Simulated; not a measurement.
# LuN, PBEsol: a self-consistent calculation at fixed positions

Program: an electronic-structure code (development build), plane waves with its own PAW datasets. The cell is a known structure type with other elements put in, at an estimated volume, with no exact symmetry. It was generated, and needn't be a real material.

## Input

Lengths are in Å, energies in eV and positions fractional. Keys for the starting density, mixing and convergence are left out.

```yaml
crystal:
  lattice:
    - [-0.00333237, 2.37172438, 2.37800842]
    - [2.36506672, -0.00153087, 2.37620692]
    - [2.36210394, 2.36696011, 0.00143191]
  atoms:
    - { symbol: Lu, position: [0.036315, 0.941681, 0.982332] }
    - { symbol: "N", position: [0.474782, 0.51916, 0.491108] }
kpoints:
  mp_grid: { grid: [7, 7, 7], shift: [0.5, 0.5, 0.5] }
magnetization:
  spin_polarized: false
scf:
  occupations: { method: gaussian, width: 0.117 }
  lower_state_search: "off"
hamiltonian:
  pseudopotentials: { kind: paw }
  xc: pbesol
basis:
  ecutwfc: 420
```

## Result

- Free energy: -14993.7180 eV per cell, -7496.8590 eV per atom (its zero depends on the PAW datasets)
- Energy extrapolated to zero smearing: -14993.7180 eV per cell
- Valence electrons: 30
- k-points at the start of the run: 172
- Spin: not polarised

Electrons near each atom are the smooth valence density's integral over a sphere (radii in Å: Lu 1.40, N 1.02). The spheres may overlap, only waves up to 11 Å⁻¹ are summed, and the values aren't ionic charges.

| Atom | Electrons |
|---|---|
| Lu 1 | 23.25 |
| N 2 | 4.89 |

Long-wave Fourier components of the smooth valence density, as its integral over the cell times exp(-iG·r), in electrons:

| h k l | d, Å | Re | Im |
|---|---|---|---|
| 1 0 0 | 2.741 | 12.7 | -4.20 |
| 0 1 0 | 2.738 | 12.0 | 6.24 |
| 1 1 1 | 2.736 | 12.6 | 3.72 |
| 0 0 1 | 2.734 | 13.0 | 1.62 |
| 1 1 0 | 2.376 | 17.3 | 2.12 |
| 1 0 1 | 2.370 | 17.2 | -1.11 |
| 0 1 1 | 2.365 | 15.7 | 6.51 |
| 2 1 1 | 1.679 | 11.5 | 0.56 |
| 0 1 -1 | 1.677 | 11.1 | 2.31 |
| 1 0 -1 | 1.677 | 10.9 | -3.21 |
| 1 -1 0 | 1.676 | 9.70 | -5.27 |
| 1 2 1 | 1.676 | 9.63 | 5.79 |
| 1 1 2 | 1.672 | 10.8 | 3.74 |
| 2 1 0 | 1.433 | 7.04 | -0.86 |

This state isn't known to be the ground state.
